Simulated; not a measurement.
# MoKRb2F6, PBE with spin-orbit coupling: a self-consistent calculation at fixed positions

Program: an electronic-structure code (development build), plane waves with its own PAW datasets. The cell is strained, with displaced atoms. It was generated, and needn't be a real material.

## Input

Lengths are in Å, energies in eV and positions fractional. Keys for the starting density, mixing and convergence are left out.

```yaml
crystal:
  lattice:
    - [-0.075763, 4.623665, 4.579392]
    - [4.466758, -0.019541, 4.52317]
    - [4.461847, 4.562532, -0.01463]
  atoms:
    - { symbol: Mo, position: [0.990885, 0.004206, 0.004026] }
    - { symbol: K, position: [0.494735, 0.494314, 0.502795] }
    - { symbol: Rb, position: [0.257158, 0.24248, 0.248318] }
    - { symbol: Rb, position: [0.75836, 0.752839, 0.737746] }
    - { symbol: F, position: [0.773532, 0.231096, 0.221555] }
    - { symbol: F, position: [0.234886, 0.773835, 0.218517] }
    - { symbol: F, position: [0.228373, 0.766472, 0.773887] }
    - { symbol: F, position: [0.773503, 0.21935, 0.77252] }
    - { symbol: F, position: [0.237872, 0.229705, 0.766394] }
    - { symbol: F, position: [0.773246, 0.773233, 0.236778] }
kpoints:
  mp_grid: { grid: [4, 4, 4], shift: [0.0, 0.5, 0.0] }
magnetization:
  noncollinear: true
  spin_orbit: true
scf:
  occupations: { method: fermi_dirac }
hamiltonian:
  pseudopotentials: { kind: paw_fr }
  xc: pbe
basis:
  ecutwfc: 420
```

## Result

- Free energy: -17889.1041 eV per cell, -1788.9104 eV per atom (its zero depends on the PAW datasets)
- Energy extrapolated to zero smearing: -17888.9150 eV per cell
- Valence electrons: 83
- k-points at the start of the run: 32
- Spin: spinor wavefunctions, with every site's spin moment under 0.01 μB

Electrons near each atom are the smooth valence density's integral over a sphere (radii in Å: Mo 1.40, K 1.40, Rb 1.40, F 0.96). The spheres may overlap, only waves up to 11 Å⁻¹ are summed, and the values aren't ionic charges.

| Atom | Electrons |
|---|---|
| Mo 1 | 12.71 |
| K 2 | 7.96 |
| Rb 3 | 7.44 |
| Rb 4 | 7.44 |
| F 5 | 6.72 |
| F 6 | 6.69 |
| F 7 | 6.70 |
| F 8 | 6.70 |
| F 9 | 6.69 |
| F 10 | 6.70 |

Long-wave Fourier components of the smooth valence density, as its integral over the cell times exp(-iG·r), in electrons:

| h k l | d, Å | Re | Im |
|---|---|---|---|
| 1 0 0 | 5.333 | 8.88 | 0.23 |
| 0 1 0 | 5.246 | 9.82 | -0.48 |
| 0 0 1 | 5.239 | 9.04 | -0.05 |
| 1 1 1 | 5.215 | 9.19 | -0.35 |
| 1 0 1 | 4.602 | 18.2 | 0.00 |
| 1 1 0 | 4.558 | 18.0 | 1.70 |
| 0 1 1 | 4.501 | 18.1 | -1.00 |
| 2 1 1 | 3.253 | 12.1 | 1.76 |
| 1 -1 0 | 3.247 | 12.2 | 0.47 |
| 1 0 -1 | 3.228 | 11.9 | -0.02 |
| 0 1 -1 | 3.224 | 12.1 | 0.00 |
| 1 1 2 | 3.190 | 12.0 | -1.12 |
| 1 2 1 | 3.178 | 11.8 | 1.45 |
| 2 0 1 | 2.792 | 0.91 | 0.40 |

A later search on this cell and these settings reached a state 123 meV per atom lower, so the state above isn't the ground state.
